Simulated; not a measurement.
# Pd4As4S4Sn, a composed functional: a self-consistent calculation at fixed positions

Program: an electronic-structure code (development build), plane waves with its own PAW datasets. The cell is a crystal's, with a point defect. It was generated, and needn't be a real material.

## Input

Lengths are in Å, energies in eV and positions fractional. Keys for the starting density, mixing and convergence are left out.

```yaml
crystal:
  lattice:
    - [6.031324, -0.010596, -0.002757]
    - [-0.010596, 6.022843, -0.004756]
    - [-0.002757, -0.004756, 5.995982]
  atoms:
    - { symbol: Pd, position: [0.996888, 0.993585, 0.995027] }
    - { symbol: Pd, position: [0.503236, 0.001167, 0.485825] }
    - { symbol: Pd, position: [0.498977, 0.496872, 0.006473] }
    - { symbol: Pd, position: [0.005942, 0.488475, 0.507343] }
    - { symbol: As, position: [0.615369, 0.618265, 0.623071] }
    - { symbol: As, position: [0.880666, 0.380672, 0.112066] }
    - { symbol: As, position: [0.122432, 0.873985, 0.380438] }
    - { symbol: As, position: [0.381148, 0.118264, 0.88191] }
    - { symbol: S, position: [0.384683, 0.383233, 0.387041] }
    - { symbol: S, position: [0.11983, 0.623047, 0.879161] }
    - { symbol: S, position: [0.886912, 0.120297, 0.615352] }
    - { symbol: S, position: [0.60684, 0.888177, 0.111997] }
    - { symbol: Sn, position: [0.63279, 0.30113, 0.683092] }
kpoints:
  mp_grid: { grid: [3, 3, 3], shift: [0.5, 0.5, 0.5] }
magnetization:
  spin_polarized: false
scf:
  occupations: { method: gaussian, width: 0.0698 }
  lower_state_search: "off"
hamiltonian:
  pseudopotentials: { kind: paw }
  xc: { exchange: { rpw86: 0.75, slater: 0.25 }, correlation: lyp }
total_charge: 1
basis:
  ecutwfc: 420
```

## Result

- Free energy: -56851.7407 eV per cell, -4373.2108 eV per atom (its zero depends on the PAW datasets)
- Energy extrapolated to zero smearing: -56851.7351 eV per cell
- Valence electrons: 169
- k-points at the start of the run: 14
- Spin: not polarised

Electrons near each atom are the smooth valence density's integral over a sphere (radii in Å: Pd 1.40, As 1.40, S 1.32, Sn 1.40). The spheres may overlap, only waves up to 11 Å⁻¹ are summed, and the values aren't ionic charges.

| Atom | Electrons |
|---|---|
| Pd 1 | 17.40 |
| Pd 2 | 17.73 |
| Pd 3 | 17.64 |
| Pd 4 | 17.51 |
| As 5 | 14.93 |
| As 6 | 14.02 |
| As 7 | 13.94 |
| As 8 | 14.44 |
| S 9 | 5.49 |
| S 10 | 5.32 |
| S 11 | 6.07 |
| S 12 | 5.33 |
| Sn 13 | 14.33 |

Long-wave Fourier components of the smooth valence density, as its integral over the cell times exp(-iG·r), in electrons:

| h k l | d, Å | Re | Im |
|---|---|---|---|
| 1 0 0 | 6.031 | -8.59 | 7.98 |
| 0 1 0 | 6.023 | -3.94 | -11.8 |
| 0 0 1 | 5.996 | -4.14 | 10.8 |
| 1 -1 0 | 4.269 | -6.19 | -23.8 |
| 1 1 0 | 4.254 | 10.0 | -10.9 |
| 1 0 -1 | 4.254 | 10.2 | 17.2 |
| 0 1 -1 | 4.253 | -7.44 | -6.63 |
| 1 0 1 | 4.250 | -4.44 | -21.4 |
| 0 1 1 | 4.246 | 10.7 | -15.1 |
| 1 -1 1 | 3.478 | 37.8 | 7.69 |
| 1 -1 -1 | 3.477 | 24.0 | -5.68 |
| 1 1 -1 | 3.473 | 28.1 | 0.51 |
| 1 1 1 | 3.467 | 22.7 | -2.65 |
| 2 0 0 | 3.016 | 50.5 | -8.81 |

This state isn't known to be the ground state.
